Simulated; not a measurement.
# CoF6K, r2SCAN: a self-consistent calculation at fixed positions

Program: an electronic-structure code (development build), plane waves with its own PAW datasets. The cell is a known structure type with other elements put in, at an estimated volume. It was generated, and needn't be a real material.

## Input

Lengths are in Å, energies in eV and positions fractional. Keys for the starting density, mixing and convergence are left out.

```yaml
crystal:
  lattice:
    - [4.913578, 0.0, 0.0]
    - [-0.614133, 4.875045, 0.0]
    - [-0.614133, -0.696348, 4.825062]
  atoms:
    - { symbol: Co, position: [0.0, 0.0, 0.0] }
    - { symbol: F, position: [0.717, 0.789, 0.103] }
    - { symbol: F, position: [0.103, 0.717, 0.789] }
    - { symbol: F, position: [0.789, 0.103, 0.717] }
    - { symbol: F, position: [0.283, 0.211, 0.897] }
    - { symbol: F, position: [0.897, 0.283, 0.211] }
    - { symbol: F, position: [0.211, 0.897, 0.283] }
    - { symbol: K, position: [0.5, 0.5, 0.5] }
kpoints:
  mp_grid: { grid: [4, 4, 4], shift: [0.5, 0.5, 0.5] }
magnetization:
  spin_polarized: false
scf:
  occupations: { method: fermi_dirac }
  lower_state_search: "off"
hamiltonian:
  pseudopotentials: { kind: paw }
  xc: r2scan
basis:
  ecutwfc: 500
```

## Result

- Free energy: -11530.7641 eV per cell, -1441.3455 eV per atom (its zero depends on the PAW datasets)
- Energy extrapolated to zero smearing: -11530.5985 eV per cell
- Valence electrons: 68
- k-points at the start of the run: 12
- Spin: not polarised

Electrons near each atom are the smooth valence density's integral over a sphere (radii in Å: Co 1.39, F 0.96, K 1.40). The spheres may overlap, only waves up to 11 Å⁻¹ are summed, and the values aren't ionic charges.

| Atom | Electrons |
|---|---|
| Co 1 | 18.72 |
| F 2 | 6.65 |
| F 3 | 6.65 |
| F 4 | 6.65 |
| F 5 | 6.65 |
| F 6 | 6.65 |
| F 7 | 6.65 |
| K 8 | 7.79 |

Long-wave Fourier components of the smooth valence density, as its integral over the cell times exp(-iG·r), in electrons:

| h k l | d, Å | Re | Im |
|---|---|---|---|
| 0 0 1 | 4.825 | 18.3 | 0.00 |
| 1 0 0 | 4.825 | 18.3 | 0.00 |
| 0 1 0 | 4.825 | 18.3 | 0.00 |
| 0 1 -1 | 3.685 | 16.2 | 0.00 |
| 1 0 -1 | 3.685 | 16.2 | 0.00 |
| 1 -1 0 | 3.685 | 16.2 | 0.00 |
| 1 0 1 | 3.192 | 20.1 | 0.00 |
| 1 1 0 | 3.192 | 20.1 | 0.00 |
| 0 1 1 | 3.192 | 20.1 | 0.00 |
| 1 1 -1 | 2.929 | 13.6 | 0.00 |
| 1 -1 1 | 2.929 | 13.6 | 0.00 |
| 1 -1 -1 | 2.929 | 13.6 | 0.00 |
| 1 1 1 | 2.457 | -15.3 | 0.00 |
| 0 0 2 | 2.413 | 0.42 | 0.00 |

This state isn't known to be the ground state.
